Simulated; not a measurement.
# B2Pd4, r2SCAN: a self-consistent calculation at fixed positions

Program: an electronic-structure code (development build), plane waves with its own PAW datasets. The cell is a known structure type with other elements put in, at an estimated volume. It was generated, and needn't be a real material.

## Input

Lengths are in Å, energies in eV and positions fractional. Keys for the starting density, mixing and convergence are left out.

```yaml
crystal:
  lattice:
    - [0.0, 5.37706121, 0.0]
    - [4.9185527, 0.0, 0.0]
    - [2.45927635, 2.6885311, -4.35583631]
  atoms:
    - { symbol: B, position: [0.25, 0.0, 0.0] }
    - { symbol: B, position: [0.75, 0.0, 0.0] }
    - { symbol: Pd, position: [0.11, 0.319, 0.78] }
    - { symbol: Pd, position: [0.61, 0.901, 0.78] }
    - { symbol: Pd, position: [0.39, 0.099, 0.22] }
    - { symbol: Pd, position: [0.89, 0.681, 0.22] }
kpoints:
  mp_grid: { grid: [4, 4, 4], shift: [0.0, 0.0, 0.5] }
magnetization:
  spin_polarized: false
scf:
  occupations: { method: fermi_dirac, width: 0.0332 }
  lower_state_search: "off"
hamiltonian:
  pseudopotentials: { kind: paw }
  xc: r2scan
basis:
  ecutwfc: 500
```

## Result

- Free energy: -28253.0489 eV per cell, -4708.8415 eV per atom (its zero depends on the PAW datasets)
- Energy extrapolated to zero smearing: -28253.0441 eV per cell
- Valence electrons: 78
- k-points at the start of the run: 17
- Spin: not polarised

Electrons near each atom are the smooth valence density's integral over a sphere (radii in Å: B 1.15, Pd 1.40). The spheres may overlap, only waves up to 11 Å⁻¹ are summed, and the values aren't ionic charges.

| Atom | Electrons |
|---|---|
| B 1 | 3.49 |
| B 2 | 3.49 |
| Pd 3 | 17.43 |
| Pd 4 | 17.43 |
| Pd 5 | 17.43 |
| Pd 6 | 17.43 |

Long-wave Fourier components of the smooth valence density, as its integral over the cell times exp(-iG·r), in electrons:

| h k l | d, Å | Re | Im |
|---|---|---|---|
| 0 0 1 | 4.356 | 15.1 | 0.00 |
| 0 1 0 | 4.283 | 15.4 | 0.00 |
| 0 1 1 | 4.283 | 15.4 | 0.00 |
| 1 1 0 | 2.788 | -41.4 | 0.00 |
| 1 1 2 | 2.788 | 41.4 | 0.00 |
| 1 -1 1 | 2.788 | -41.4 | 0.00 |
| 1 -1 -1 | 2.788 | 41.4 | 0.00 |
| 2 0 1 | 2.688 | 40.2 | 0.00 |
| 0 1 2 | 2.501 | -3.15 | 0.00 |
| 0 1 -1 | 2.501 | -3.15 | 0.00 |
| 0 2 1 | 2.459 | -31.7 | 0.00 |
| 2 0 0 | 2.288 | 5.30 | 0.00 |
| 2 0 2 | 2.288 | 5.30 | 0.00 |
| 2 1 1 | 2.277 | 5.61 | 0.00 |

This state isn't known to be the ground state.
